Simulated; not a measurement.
# N8Si6, PBEsol: a self-consistent calculation at fixed positions

Program: an electronic-structure code (development build), plane waves with its own PAW datasets. The cell is disordered. It was generated, and needn't be a real material.

## Input

Lengths are in Å, energies in eV and positions fractional. Keys for the starting density, mixing and convergence are left out.

```yaml
crystal:
  lattice:
    - [4.950208, -0.004549, -0.309058]
    - [1.240166, 5.815703, 0.117463]
    - [1.580181, 1.089054, 5.651559]
  atoms:
    - { symbol: "N", position: [0.375198, 0.687839, 0.999611] }
    - { symbol: "N", position: [0.999979, 0.584737, 0.89171] }
    - { symbol: "N", position: [0.910061, 0.933128, 0.797494] }
    - { symbol: "N", position: [0.519652, 0.955231, 0.756748] }
    - { symbol: "N", position: [0.144903, 0.116205, 0.890854] }
    - { symbol: "N", position: [0.225777, 0.924603, 0.202285] }
    - { symbol: "N", position: [0.03902, 0.156054, 0.505843] }
    - { symbol: "N", position: [0.109193, 0.611021, 0.324536] }
    - { symbol: Si, position: [0.707239, 0.788567, 0.175494] }
    - { symbol: Si, position: [0.766945, 0.192146, 0.23573] }
    - { symbol: Si, position: [0.300598, 0.764217, 0.579237] }
    - { symbol: Si, position: [0.378526, 0.329272, 0.558042] }
    - { symbol: Si, position: [0.270957, 0.311007, 0.130936] }
    - { symbol: Si, position: [0.737947, 0.356946, 0.797578] }
kpoints:
  mp_grid: { grid: [4, 3, 3], shift: [0.0, 0.0, 0.5] }
magnetization:
  spin_polarized: false
scf:
  occupations: { method: fermi_dirac }
  lower_state_search: "off"
hamiltonian:
  pseudopotentials: { kind: paw }
  xc: pbesol
basis:
  ecutwfc: 420
```

## Result

- Free energy: -6732.9692 eV per cell, -480.9264 eV per atom (its zero depends on the PAW datasets)
- Energy extrapolated to zero smearing: -6732.8670 eV per cell
- Valence electrons: 64
- k-points at the start of the run: 19
- Spin: not polarised

Electrons near each atom are the smooth valence density's integral over a sphere (radii in Å: N 1.02, Si 1.40). The spheres may overlap, only waves up to 11 Å⁻¹ are summed, and the values aren't ionic charges.

| Atom | Electrons |
|---|---|
| N 1 | 4.39 |
| N 2 | 4.48 |
| N 3 | 4.44 |
| N 4 | 4.43 |
| N 5 | 4.49 |
| N 6 | 4.48 |
| N 7 | 4.52 |
| N 8 | 4.49 |
| Si 9 | 2.98 |
| Si 10 | 3.23 |
| Si 11 | 3.08 |
| Si 12 | 3.27 |
| Si 13 | 3.27 |
| Si 14 | 3.06 |

Long-wave Fourier components of the smooth valence density, as its integral over the cell times exp(-iG·r), in electrons:

| h k l | d, Å | Re | Im |
|---|---|---|---|
| 0 0 1 | 5.699 | 6.84 | 3.92 |
| 0 1 0 | 5.678 | 6.89 | 3.31 |
| 1 0 0 | 4.790 | 7.87 | -10.5 |
| 0 1 1 | 4.553 | 1.24 | 9.82 |
| 1 0 1 | 3.999 | -5.45 | -1.00 |
| 1 1 0 | 3.996 | 2.17 | -2.35 |
| 1 1 1 | 3.834 | -0.27 | -4.26 |
| 0 1 -1 | 3.643 | -1.82 | 0.76 |
| 1 0 -1 | 3.406 | 3.76 | -0.81 |
| 1 -1 0 | 3.398 | -2.54 | 2.31 |
| 1 -1 -1 | 2.941 | 0.98 | -4.33 |
| 1 1 -1 | 2.901 | -0.60 | 1.96 |
| 1 -1 1 | 2.898 | -2.59 | 1.60 |
| 0 0 2 | 2.850 | -3.39 | 6.35 |

This state isn't known to be the ground state.
